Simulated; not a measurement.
# F6CsBr, a composed functional: a self-consistent calculation at fixed positions

Program: an electronic-structure code (development build), plane waves with its own PAW datasets. The cell is strained, with displaced atoms. It was generated, and needn't be a real material.

## Input

Lengths are in Å, energies in eV and positions fractional. Keys for the starting density, mixing and convergence are left out.

```yaml
crystal:
  lattice:
    - [5.330427, 0.09302, -0.056528]
    - [-0.511088, 5.067127, -0.021109]
    - [-0.671015, -0.686109, 5.344437]
  atoms:
    - { symbol: F, position: [0.078828, 0.812639, 0.702653] }
    - { symbol: F, position: [0.68996, 0.057551, 0.80109] }
    - { symbol: F, position: [0.828, 0.705599, 0.090637] }
    - { symbol: F, position: [0.920035, 0.1946, 0.30217] }
    - { symbol: F, position: [0.304425, 0.921762, 0.200566] }
    - { symbol: F, position: [0.179087, 0.293334, 0.920725] }
    - { symbol: Cs, position: [0.512702, 0.495899, 0.504316] }
    - { symbol: Br, position: [0.986334, 0.001949, 0.993525] }
kpoints:
  mp_grid: { grid: [4, 4, 4], shift: [0.5, 0.0, 0.0] }
magnetization:
  spin_polarized: false
scf:
  occupations: { method: fermi_dirac }
  lower_state_search: "off"
hamiltonian:
  pseudopotentials: { kind: paw }
  xc: { exchange: r2scan, correlation: pbe }
basis:
  ecutwfc: 500
```

## Result

- Free energy: -13331.0179 eV per cell, -1666.3772 eV per atom (its zero depends on the PAW datasets)
- Energy extrapolated to zero smearing: -13331.0179 eV per cell
- Valence electrons: 58
- k-points at the start of the run: 32
- Spin: not polarised

Electrons near each atom are the smooth valence density's integral over a sphere (radii in Å: F 0.96, Cs 1.40, Br 1.40). The spheres may overlap, only waves up to 11 Å⁻¹ are summed, and the values aren't ionic charges.

| Atom | Electrons |
|---|---|
| F 1 | 6.69 |
| F 2 | 6.72 |
| F 3 | 6.72 |
| F 4 | 6.69 |
| F 5 | 6.67 |
| F 6 | 6.72 |
| Cs 7 | 6.70 |
| Br 8 | 7.13 |

Long-wave Fourier components of the smooth valence density, as its integral over the cell times exp(-iG·r), in electrons:

| h k l | d, Å | Re | Im |
|---|---|---|---|
| 0 0 1 | 5.333 | 9.84 | -0.10 |
| 1 0 0 | 5.255 | 11.3 | 0.61 |
| 0 1 0 | 5.032 | 11.6 | 0.46 |
| 1 0 -1 | 4.054 | 8.21 | -0.09 |
| 0 1 -1 | 3.924 | 7.35 | -0.36 |
| 1 -1 0 | 3.832 | 6.57 | -0.04 |
| 1 0 1 | 3.494 | 7.13 | -0.82 |
| 1 1 0 | 3.465 | 5.05 | 0.05 |
| 0 1 1 | 3.443 | 5.94 | 0.84 |
| 1 1 -1 | 3.191 | 3.70 | 0.94 |
| 1 -1 -1 | 3.124 | 5.04 | -0.17 |
| 1 -1 1 | 3.100 | 3.44 | 1.26 |
| 1 1 1 | 2.685 | -26.2 | 0.35 |
| 0 0 2 | 2.667 | -7.53 | -0.01 |

This state isn't known to be the ground state.
